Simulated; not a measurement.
# Ba3In2Br2O5, r2SCAN: a self-consistent calculation at fixed positions

Program: an electronic-structure code (development build), plane waves with its own PAW datasets. The cell is a known structure type with other elements put in, at an estimated volume, with no exact symmetry. It was generated, and needn't be a real material.

## Input

Lengths are in Å, energies in eV and positions fractional. Keys for the starting density, mixing and convergence are left out.

```yaml
crystal:
  lattice:
    - [-0.09968708, 4.03898233, -0.03351515]
    - [4.28353795, -0.09968708, 0.00746664]
    - [2.06923955, 2.07148361, -12.84797233]
  atoms:
    - { symbol: Ba, position: [0.469928, 0.496595, 0.003088] }
    - { symbol: Ba, position: [0.344346, 0.330406, 0.309882] }
    - { symbol: Ba, position: [0.647502, 0.635455, 0.697262] }
    - { symbol: In, position: [0.078163, 0.084779, 0.838747] }
    - { symbol: In, position: [0.934188, 0.935104, 0.151852] }
    - { symbol: Br, position: [0.227804, 0.207611, 0.583759] }
    - { symbol: Br, position: [0.786834, 0.786176, 0.413713] }
    - { symbol: O, position: [0.615192, 0.077003, 0.822105] }
    - { symbol: O, position: [0.134616, 0.579994, 0.819491] }
    - { symbol: O, position: [0.407058, 0.925192, 0.171737] }
    - { symbol: O, position: [0.900644, 0.420396, 0.178524] }
    - { symbol: O, position: [0.989919, 0.986942, 0.999424] }
kpoints:
  mp_grid: { grid: [5, 4, 2], shift: [0.0, 0.5, 0.5] }
magnetization:
  spin_polarized: false
scf:
  occupations: { method: fermi_dirac, width: 0.0124 }
  lower_state_search: "off"
hamiltonian:
  pseudopotentials: { kind: paw }
  xc: r2scan
basis:
  ecutwfc: 500
```

## Result

- Free energy: -37560.3585 eV per cell, -3130.0299 eV per atom (its zero depends on the PAW datasets)
- Energy extrapolated to zero smearing: -37560.3585 eV per cell
- Valence electrons: 100
- k-points at the start of the run: 20
- Spin: not polarised

Electrons near each atom are the smooth valence density's integral over a sphere (radii in Å: Ba 1.40, In 1.40, Br 1.40, O 0.95). The spheres may overlap, only waves up to 11 Å⁻¹ are summed, and the values aren't ionic charges.

| Atom | Electrons |
|---|---|
| Ba 1 | 7.35 |
| Ba 2 | 7.43 |
| Ba 3 | 7.48 |
| In 4 | 11.92 |
| In 5 | 11.98 |
| Br 6 | 6.17 |
| Br 7 | 6.18 |
| O 8 | 5.79 |
| O 9 | 5.74 |
| O 10 | 5.77 |
| O 11 | 5.71 |
| O 12 | 5.78 |

Long-wave Fourier components of the smooth valence density, as its integral over the cell times exp(-iG·r), in electrons:

| h k l | d, Å | Re | Im |
|---|---|---|---|
| 0 0 1 | 12.834 | 21.6 | 0.43 |
| 0 0 2 | 6.417 | -15.2 | -0.55 |
| 0 0 3 | 4.278 | -18.6 | -3.38 |
| 0 1 0 | 4.223 | 12.6 | -1.41 |
| 0 1 1 | 4.220 | 12.6 | -0.51 |
| 1 0 1 | 3.996 | 13.1 | -1.36 |
| 1 0 0 | 3.976 | 11.5 | -1.77 |
| 0 1 -1 | 3.832 | 6.60 | 1.20 |
| 0 1 2 | 3.823 | 5.48 | 0.91 |
| 1 0 2 | 3.672 | 4.73 | -0.37 |
| 1 0 -1 | 3.627 | 5.64 | 0.07 |
| 0 1 -2 | 3.292 | -5.08 | 1.79 |
| 0 1 3 | 3.283 | -5.81 | 0.23 |
| 0 0 4 | 3.208 | -9.67 | -2.02 |

This state isn't known to be the ground state.
